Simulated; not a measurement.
# O5Ge2Cu2C, r2SCAN with spin-orbit coupling: a self-consistent calculation at fixed positions

Program: an electronic-structure code (development build), plane waves with its own PAW datasets. The cell is a crystal's, with a point defect. It was generated, and needn't be a real material.

## Input

Lengths are in Å, energies in eV and positions fractional. Keys for the starting density, mixing and convergence are left out.

```yaml
crystal:
  lattice:
    - [4.726134, -0.040071, 0.009231]
    - [-0.070959, 8.448725, -0.02105]
    - [0.005635, -0.007256, 2.908294]
  atoms:
    - { symbol: O, position: [0.805137, 0.140101, 0.468232] }
    - { symbol: O, position: [0.18783, 0.649204, 0.45701] }
    - { symbol: O, position: [0.308332, 0.004794, 0.006352] }
    - { symbol: O, position: [0.683447, 0.514514, 0.022344] }
    - { symbol: Ge, position: [0.063225, 0.990781, 0.541883] }
    - { symbol: Ge, position: [0.923551, 0.507631, 0.488398] }
    - { symbol: Cu, position: [0.516273, 0.251427, 0.999128] }
    - { symbol: Cu, position: [0.495899, 0.752204, 0.051345] }
    - { symbol: C, position: [0.837219, 0.844881, 0.479863] }
    - { symbol: O, position: [0.201917, 0.341756, 0.548387] }
kpoints:
  mp_grid: { grid: [4, 2, 6], shift: [0.5, 0.5, 0.5] }
magnetization:
  noncollinear: true
  spin_orbit: true
scf:
  occupations: { method: fermi_dirac, width: 0.064 }
hamiltonian:
  pseudopotentials: { kind: paw_fr }
  xc: r2scan
total_charge: -1
basis:
  ecutwfc: 500
```

## Result

- Free energy: -24933.7909 eV per cell, -2493.3791 eV per atom (its zero depends on the PAW datasets)
- Energy extrapolated to zero smearing: -24933.7611 eV per cell
- Valence electrons: 101
- k-points at the start of the run: 24
- Spin: spinor wavefunctions, with every site's spin moment under 0.01 μB

Electrons near each atom are the smooth valence density's integral over a sphere (radii in Å: O 0.95, Ge 1.40, Cu 1.40, C 1.06). The spheres may overlap, only waves up to 11 Å⁻¹ are summed, and the values aren't ionic charges.

| Atom | Electrons |
|---|---|
| O 1 | 5.69 |
| O 2 | 5.75 |
| O 3 | 5.78 |
| O 4 | 5.78 |
| Ge 5 | 14.83 |
| Ge 6 | 14.38 |
| Cu 7 | 18.31 |
| Cu 8 | 18.52 |
| C 9 | 3.83 |
| O 10 | 5.61 |

Long-wave Fourier components of the smooth valence density, as its integral over the cell times exp(-iG·r), in electrons:

| h k l | d, Å | Re | Im |
|---|---|---|---|
| 0 1 0 | 8.448 | -0.66 | 0.13 |
| 1 0 0 | 4.726 | -9.53 | -0.27 |
| 0 2 0 | 4.224 | -6.27 | -2.67 |
| 1 -1 0 | 4.154 | -2.17 | -9.56 |
| 1 1 0 | 4.095 | 3.32 | -7.46 |
| 1 -2 0 | 3.176 | 38.2 | 1.59 |
| 1 2 0 | 3.123 | 45.2 | 0.06 |
| 0 0 1 | 2.908 | 3.49 | -4.54 |
| 0 3 0 | 2.816 | 2.28 | 2.85 |
| 0 1 -1 | 2.754 | -4.81 | -2.54 |
| 0 1 1 | 2.746 | 7.21 | 2.79 |
| 1 0 1 | 2.481 | -46.2 | 7.55 |
| 1 0 -1 | 2.473 | -50.9 | -3.39 |
| 1 -3 0 | 2.437 | 1.95 | -27.8 |

A later search on this cell and these settings reached a lower state, so the state above isn't the ground state.
